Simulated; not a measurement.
# Sn2P2O6H2, PBE with spin-orbit coupling: a self-consistent calculation at fixed positions

Program: an electronic-structure code (development build), plane waves with its own PAW datasets. The cell is strained, with displaced atoms. It was generated, and needn't be a real material.

## Input

Lengths are in Å, energies in eV and positions fractional. Keys for the starting density, mixing and convergence are left out.

```yaml
crystal:
  lattice:
    - [4.518717, 0.262477, 4.066262]
    - [3.283252, -6.221831, -0.240072]
    - [2.415497, -0.051749, -4.166979]
  atoms:
    - { symbol: Sn, position: [0.752723, 0.27679, 0.829925] }
    - { symbol: Sn, position: [0.036351, 0.720539, 0.606767] }
    - { symbol: P, position: [0.370335, 0.280477, 0.257684] }
    - { symbol: P, position: [0.631879, 0.722883, 0.041514] }
    - { symbol: O, position: [0.598274, 0.149948, 0.185295] }
    - { symbol: O, position: [0.746082, 0.853989, 0.833613] }
    - { symbol: O, position: [0.147151, 0.437292, 0.97491] }
    - { symbol: O, position: [0.583125, 0.563032, 0.908941] }
    - { symbol: O, position: [0.399356, 0.384908, 0.489388] }
    - { symbol: O, position: [0.799937, 0.608202, 0.376323] }
    - { symbol: H, position: [0.255824, 0.148647, 0.379918] }
    - { symbol: H, position: [0.407165, 0.856927, 0.014796] }
kpoints:
  mp_grid: { grid: [3, 3, 4], shift: [0.0, 0.5, 0.5] }
magnetization:
  noncollinear: true
  spin_orbit: true
scf:
  occupations: { method: fermi_dirac }
hamiltonian:
  pseudopotentials: { kind: paw_fr }
  xc: pbe
basis:
  ecutwfc: 420
```

## Result

- Free energy: -17003.0402 eV per cell, -1416.9200 eV per atom (its zero depends on the PAW datasets)
- Energy extrapolated to zero smearing: -17003.0402 eV per cell
- Valence electrons: 76
- k-points at the start of the run: 18
- Spin: spinor wavefunctions, with every site's spin moment under 0.01 μB

Electrons near each atom are the smooth valence density's integral over a sphere (radii in Å: Sn 1.40, P 1.39, O 0.95, H 0.66). The spheres may overlap, only waves up to 11 Å⁻¹ are summed, and the values aren't ionic charges.

| Atom | Electrons |
|---|---|
| Sn 1 | 12.10 |
| Sn 2 | 12.15 |
| P 3 | 8.42 |
| P 4 | 8.56 |
| O 5 | 5.81 |
| O 6 | 5.81 |
| O 7 | 5.87 |
| O 8 | 5.94 |
| O 9 | 5.91 |
| O 10 | 5.88 |
| H 11 | 0.79 |
| H 12 | 0.79 |

Long-wave Fourier components of the smooth valence density, as its integral over the cell times exp(-iG·r), in electrons:

| h k l | d, Å | Re | Im |
|---|---|---|---|
| 0 1 0 | 6.310 | -16.7 | -0.30 |
| 1 0 0 | 5.548 | -3.04 | 16.6 |
| 1 1 0 | 5.208 | -2.65 | 17.3 |
| 0 1 1 | 4.422 | -4.96 | -10.5 |
| 0 0 1 | 4.409 | 5.02 | 10.7 |
| 1 0 -1 | 4.126 | -0.56 | 0.65 |
| 1 -1 0 | 3.573 | 0.25 | -9.16 |
| 1 -1 -1 | 3.554 | -1.45 | 21.0 |
| 1 1 1 | 3.369 | 0.28 | 0.15 |
| 1 1 -1 | 3.360 | 2.34 | -20.2 |
| 1 2 0 | 3.306 | 1.32 | -8.69 |
| 0 2 0 | 3.155 | -14.1 | -0.03 |
| 0 2 1 | 3.146 | -5.57 | -4.12 |
| 0 1 -1 | 3.131 | 5.92 | -4.37 |

This state isn't known to be the ground state.
